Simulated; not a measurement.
# RuHf, PBE +U with spin-orbit coupling: a self-consistent calculation at fixed positions

Program: an electronic-structure code (development build), plane waves with its own PAW datasets. The cell is a known structure type with other elements put in, then strained and with its atoms displaced. It was generated, and needn't be a real material.

## Input

Lengths are in Å, energies in eV and positions fractional. Keys for the starting density, mixing and convergence are left out.

```yaml
crystal:
  lattice:
    - [3.10169, 0.004819, -0.048561]
    - [0.004819, 3.080897, -0.055231]
    - [-0.048561, -0.055231, 3.198737]
  atoms:
    - { symbol: Ru, position: [0.499645, 0.51649, 0.511696] }
    - { symbol: Hf, position: [0.988199, 0.031639, 0.979448] }
kpoints:
  mp_grid: { grid: [6, 6, 6], shift: [0.0, 0.5, 0.5] }
magnetization:
  noncollinear: true
  spin_orbit: true
scf:
  occupations: { method: fermi_dirac }
hamiltonian:
  pseudopotentials: { kind: paw_fr }
  xc: pbe
  hubbard:
    projectors: all-electron-ortho-atomic
    sites: [{ species: Hf, l: d, u_eff: 3.82 }]
    double_counting: amf
basis:
  ecutwfc: 420
```

## Result

- Free energy: -21621.4458 eV per cell, -10810.7229 eV per atom (its zero depends on the PAW datasets)
- Energy extrapolated to zero smearing: -21621.4410 eV per cell
- Valence electrons: 42
- k-points at the start of the run: 108
- Spin: spinor wavefunctions, with every site's spin moment under 0.01 μB

Electrons near each atom are the smooth valence density's integral over a sphere (radii in Å: Ru 1.40, Hf 1.40). The spheres may overlap, only waves up to 11 Å⁻¹ are summed, and the values aren't ionic charges.

| Atom | Electrons |
|---|---|
| Ru 1 | 15.56 |
| Hf 2 | 24.47 |

Eigenvalues of the Hubbard occupation matrices (spin and orbital together):

- Hf 2 5d: 0.27 0.27 0.28 0.28 0.32 0.32 0.34 0.34 0.35 0.35

Long-wave Fourier components of the smooth valence density, as its integral over the cell times exp(-iG·r), in electrons:

| h k l | d, Å | Re | Im |
|---|---|---|---|
| 0 0 1 | 3.196 | 7.77 | 3.11 |
| 1 0 0 | 3.101 | 7.76 | 1.31 |
| 0 1 0 | 3.079 | 7.51 | -2.48 |
| 1 0 -1 | 2.260 | 20.8 | -0.23 |
| 0 1 -1 | 2.258 | 20.0 | -4.65 |
| 1 0 1 | 2.192 | 19.8 | 2.22 |
| 1 1 0 | 2.188 | 19.9 | -2.34 |
| 1 -1 0 | 2.182 | 19.4 | 4.29 |
| 0 1 1 | 2.180 | 19.8 | -2.09 |
| 1 1 -1 | 1.846 | 5.70 | -2.62 |
| 1 -1 1 | 1.805 | 5.09 | 4.00 |
| 1 -1 -1 | 1.800 | 5.88 | 0.69 |
| 1 1 1 | 1.767 | 5.89 | 0.82 |
| 0 0 2 | 1.598 | 12.0 | 1.71 |

This state isn't known to be the ground state.
